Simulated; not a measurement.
# TbSe, a composed functional: a self-consistent calculation at fixed positions

Program: an electronic-structure code (development build), plane waves with its own PAW datasets. The cell is a known structure type with other elements put in, at an estimated volume. It was generated, and needn't be a real material.

## Input

Lengths are in Å, energies in eV and positions fractional. Keys for the starting density, mixing and convergence are left out.

```yaml
crystal:
  lattice:
    - [0.0, 2.937266, 2.937266]
    - [2.937266, 0.0, 2.937266]
    - [2.937266, 2.937266, 0.0]
  atoms:
    - { symbol: Tb, position: [0.0, 0.0, 0.0] }
    - { symbol: Se, position: [0.5, 0.5, 0.5] }
kpoints:
  mp_grid: { grid: [3, 3, 3], shift: [0, 0, 0] }
magnetization:
  spin_polarized: false
scf:
  occupations: { method: gaussian, width: 0.1974 }
hamiltonian:
  pseudopotentials: { kind: paw }
  xc:
    exchange: pbe
    correlation: pbe
    exx: { coeff: 0.19, omega: 0.116 }
basis:
  ecutwfc: 420
```

## Result

The hybrid ran on the mesh above. Its free energy and density were then corrected to a 5×5×5 mesh, by adding the change that a PBE run showed between the two meshes.

- Free energy: -15412.5354 eV per cell, -7706.2677 eV per atom (its zero depends on the PAW datasets)
- Valence electrons: 35
- Spin: not polarised

Electrons near each atom are the smooth valence density's integral over a sphere (radii in Å: Tb 1.40, Se 1.40). The spheres may overlap, only waves up to 11 Å⁻¹ are summed, and the values aren't ionic charges.

| Atom | Electrons |
|---|---|
| Tb 1 | 16.83 |
| Se 2 | 15.21 |

Long-wave Fourier components of the smooth valence density, as its integral over the cell times exp(-iG·r), in electrons:

| h k l | d, Å | Re | Im |
|---|---|---|---|
| 0 0 1 | 3.392 | 0.88 | 0.00 |
| 0 1 0 | 3.392 | 0.88 | 0.00 |
| 1 0 0 | 3.392 | 0.88 | 0.00 |
| 1 1 1 | 3.392 | 0.87 | 0.00 |
| 0 1 1 | 2.937 | 22.2 | 0.00 |
| 1 0 1 | 2.937 | 22.2 | 0.00 |
| 1 1 0 | 2.937 | 22.2 | 0.00 |
| 1 2 1 | 2.077 | 16.2 | 0.00 |
| 2 1 1 | 2.077 | 16.2 | 0.00 |
| 0 1 -1 | 2.077 | 16.2 | 0.00 |
| 1 0 -1 | 2.077 | 16.2 | 0.00 |
| 1 1 2 | 2.077 | 16.2 | 0.00 |
| 1 -1 0 | 2.077 | 16.2 | 0.00 |
| 0 1 2 | 1.771 | -0.28 | 0.00 |

A later search on this cell and these settings reached a lower state, so the state above isn't the ground state.
